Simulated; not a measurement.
# O3TiLa, ωPBEh: a self-consistent calculation at fixed positions

Program: an electronic-structure code (development build), plane waves with its own PAW datasets. The cell is strained, with displaced atoms. It was generated, and needn't be a real material.

## Input

Lengths are in Å, energies in eV and positions fractional. Keys for the starting density, mixing and convergence are left out.

```yaml
crystal:
  lattice:
    - [3.963209, -0.003567, 0.050764]
    - [-0.003567, 3.952098, 0.008129]
    - [0.050764, 0.008129, 3.934067]
  atoms:
    - { symbol: O, position: [0.499967, 0.491747, 0.991283] }
    - { symbol: O, position: [0.994012, 0.512917, 0.512706] }
    - { symbol: O, position: [0.51078, 0.007761, 0.510192] }
    - { symbol: Ti, position: [0.502468, 0.480218, 0.529766] }
    - { symbol: La, position: [0.983148, 0.012461, 0.001313] }
kpoints:
  mp_grid: { grid: [3, 3, 3], shift: [0, 0, 0] }
magnetization:
  spin_polarized: false
scf:
  occupations: { method: gaussian, width: 0.159 }
hamiltonian:
  pseudopotentials: { kind: paw }
  xc: wpbeh
basis:
  ecutwfc: 420
```

## Result

The hybrid ran on the mesh above. Its free energy and density were then corrected to a 5×5×5 mesh, by adding the change that a PBE run showed between the two meshes.

- Free energy: -10460.8438 eV per cell, -2092.1688 eV per atom (its zero depends on the PAW datasets)
- Valence electrons: 41
- k-points at the start of the run: 14
- Spin: not polarised

Electrons near each atom are the smooth valence density's integral over a sphere (radii in Å: O 0.95, Ti 1.40, La 1.40). The spheres may overlap, only waves up to 11 Å⁻¹ are summed, and the values aren't ionic charges.

| Atom | Electrons |
|---|---|
| O 1 | 5.80 |
| O 2 | 5.77 |
| O 3 | 5.79 |
| Ti 4 | 12.23 |
| La 5 | 8.06 |

Long-wave Fourier components of the smooth valence density, as its integral over the cell times exp(-iG·r), in electrons:

| h k l | d, Å | Re | Im |
|---|---|---|---|
| 1 0 0 | 3.962 | -8.06 | 1.31 |
| 0 1 0 | 3.952 | -8.00 | -1.64 |
| 0 0 1 | 3.933 | -7.89 | 2.60 |
| 1 0 1 | 2.828 | 5.90 | -1.68 |
| 1 -1 0 | 2.801 | 5.89 | -0.97 |
| 1 1 0 | 2.796 | 5.96 | 1.77 |
| 0 1 1 | 2.794 | 5.95 | -1.41 |
| 0 1 -1 | 2.782 | 5.58 | 1.79 |
| 1 0 -1 | 2.756 | 5.76 | 1.26 |
| 1 1 1 | 2.302 | 7.41 | -0.23 |
| 1 -1 1 | 2.298 | 7.75 | 2.08 |
| 1 -1 -1 | 2.265 | 7.19 | 0.63 |
| 1 1 -1 | 2.256 | 7.51 | -1.63 |
| 2 0 0 | 1.981 | 15.0 | -0.04 |

This state isn't known to be the ground state.
